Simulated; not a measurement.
# Fe2Ge2Ag2, r2SCAN: a self-consistent calculation at fixed positions

Program: an electronic-structure code (development build), plane waves with its own PAW datasets. The cell is a known structure type with other elements put in, at an estimated volume. It was generated, and needn't be a real material.

## Input

Lengths are in Å, energies in eV and positions fractional. Keys for the starting density, mixing and convergence are left out.

```yaml
crystal:
  lattice:
    - [3.86383, 0.0, 0.0]
    - [0.0, 3.86383, 0.0]
    - [0.0, 0.0, 6.188385]
  atoms:
    - { symbol: Fe, position: [0.0, 0.0, 0.0] }
    - { symbol: Fe, position: [0.5, 0.5, 0.0] }
    - { symbol: Ge, position: [0.0, 0.5, 0.746] }
    - { symbol: Ge, position: [0.5, 0.0, 0.254] }
    - { symbol: Ag, position: [0.0, 0.5, 0.3293] }
    - { symbol: Ag, position: [0.5, 0.0, 0.6707] }
kpoints:
  mp_grid: { grid: [5, 5, 3], shift: [0.5, 0.5, 0.0] }
magnetization:
  spin_polarized: false
scf:
  occupations: { method: cold, width: 0.0108 }
  lower_state_search: "off"
hamiltonian:
  pseudopotentials: { kind: paw }
  xc: r2scan
basis:
  ecutwfc: 500
```

## Result

- Free energy: -32782.7102 eV per cell, -5463.7850 eV per atom (its zero depends on the PAW datasets)
- Energy extrapolated to zero smearing: -32782.7101 eV per cell
- Valence electrons: 98
- k-points at the start of the run: 12
- Spin: not polarised

Electrons near each atom are the smooth valence density's integral over a sphere (radii in Å: Fe 1.40, Ge 1.40, Ag 1.40). The spheres may overlap, only waves up to 11 Å⁻¹ are summed, and the values aren't ionic charges.

| Atom | Electrons |
|---|---|
| Fe 1 | 15.81 |
| Fe 2 | 15.81 |
| Ge 3 | 13.19 |
| Ge 4 | 13.19 |
| Ag 5 | 18.17 |
| Ag 6 | 18.17 |

Long-wave Fourier components of the smooth valence density, as its integral over the cell times exp(-iG·r), in electrons:

| h k l | d, Å | Re | Im |
|---|---|---|---|
| 0 0 1 | 6.188 | 12.4 | 0.00 |
| 0 1 1 | 3.277 | 0.00 | 3.24 |
| 0 1 -1 | 3.277 | 0.00 | -3.24 |
| 1 0 1 | 3.277 | 0.00 | -3.24 |
| 1 0 -1 | 3.277 | 0.00 | 3.24 |
| 0 0 2 | 3.094 | -10.3 | 0.00 |
| 1 1 0 | 2.732 | -20.2 | 0.00 |
| 1 -1 0 | 2.732 | -20.2 | 0.00 |
| 1 1 1 | 2.499 | 31.1 | 0.00 |
| 1 1 -1 | 2.499 | 31.1 | 0.00 |
| 1 -1 1 | 2.499 | 31.1 | 0.00 |
| 1 -1 -1 | 2.499 | 31.1 | 0.00 |
| 0 1 2 | 2.415 | 0.00 | -16.8 |
| 0 1 -2 | 2.415 | 0.00 | 16.8 |

This state isn't known to be the ground state.
